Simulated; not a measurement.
# BeBr, Hartree-Fock: a self-consistent calculation at fixed positions

Program: an electronic-structure code (development build), plane waves with its own PAW datasets. The cell is a known structure type with other elements put in, at an estimated volume. It was generated, and needn't be a real material.

## Input

Lengths are in Å, energies in eV and positions fractional. Keys for the starting density, mixing and convergence are left out.

```yaml
crystal:
  lattice:
    - [0.0, 2.70589, 2.70589]
    - [2.70589, 0.0, 2.70589]
    - [2.70589, 2.70589, 0.0]
  atoms:
    - { symbol: Be, position: [0.0, 0.0, 0.0] }
    - { symbol: Br, position: [0.5, 0.5, 0.5] }
kpoints:
  mp_grid: { grid: [4, 4, 4], shift: [0, 0, 0] }
magnetization:
  spin_polarized: false
scf:
  occupations: { method: fermi_dirac }
hamiltonian:
  pseudopotentials: { kind: paw }
  xc: hf
basis:
  ecutwfc: 420
```

## Result

The hybrid ran on the mesh above. Its free energy and density were then corrected to a 6×6×6 mesh, by adding the change that a PBE run showed between the two meshes.

- Free energy: -2831.6405 eV per cell, -1415.8202 eV per atom (its zero depends on the PAW datasets)
- Valence electrons: 9
- k-points at the start of the run: 8
- Spin: not polarised

Electrons near each atom are the smooth valence density's integral over a sphere (radii in Å: Be 1.31, Br 1.40). The spheres may overlap, only waves up to 11 Å⁻¹ are summed, and the values aren't ionic charges.

| Atom | Electrons |
|---|---|
| Be 1 | 1.23 |
| Br 2 | 6.14 |

Long-wave Fourier components of the smooth valence density, as its integral over the cell times exp(-iG·r), in electrons:

| h k l | d, Å | Re | Im |
|---|---|---|---|
| 0 0 1 | 3.124 | -2.60 | 0.00 |
| 0 1 0 | 3.124 | -2.60 | 0.00 |
| 1 0 0 | 3.124 | -2.60 | 0.00 |
| 1 1 1 | 3.124 | -2.60 | 0.00 |
| 0 1 1 | 2.706 | 2.54 | 0.00 |
| 1 0 1 | 2.706 | 2.54 | 0.00 |
| 1 1 0 | 2.706 | 2.54 | 0.00 |
| 0 1 -1 | 1.913 | 0.48 | 0.00 |
| 1 0 -1 | 1.913 | 0.48 | 0.00 |
| 1 1 2 | 1.913 | 0.48 | 0.00 |
| 1 2 1 | 1.913 | 0.48 | 0.00 |
| 1 -1 0 | 1.913 | 0.48 | 0.00 |
| 2 1 1 | 1.913 | 0.48 | 0.00 |
| 0 1 2 | 1.632 | -0.06 | 0.00 |

A later search on this cell and these settings reached a state 61 meV per atom lower, so the state above isn't the ground state.
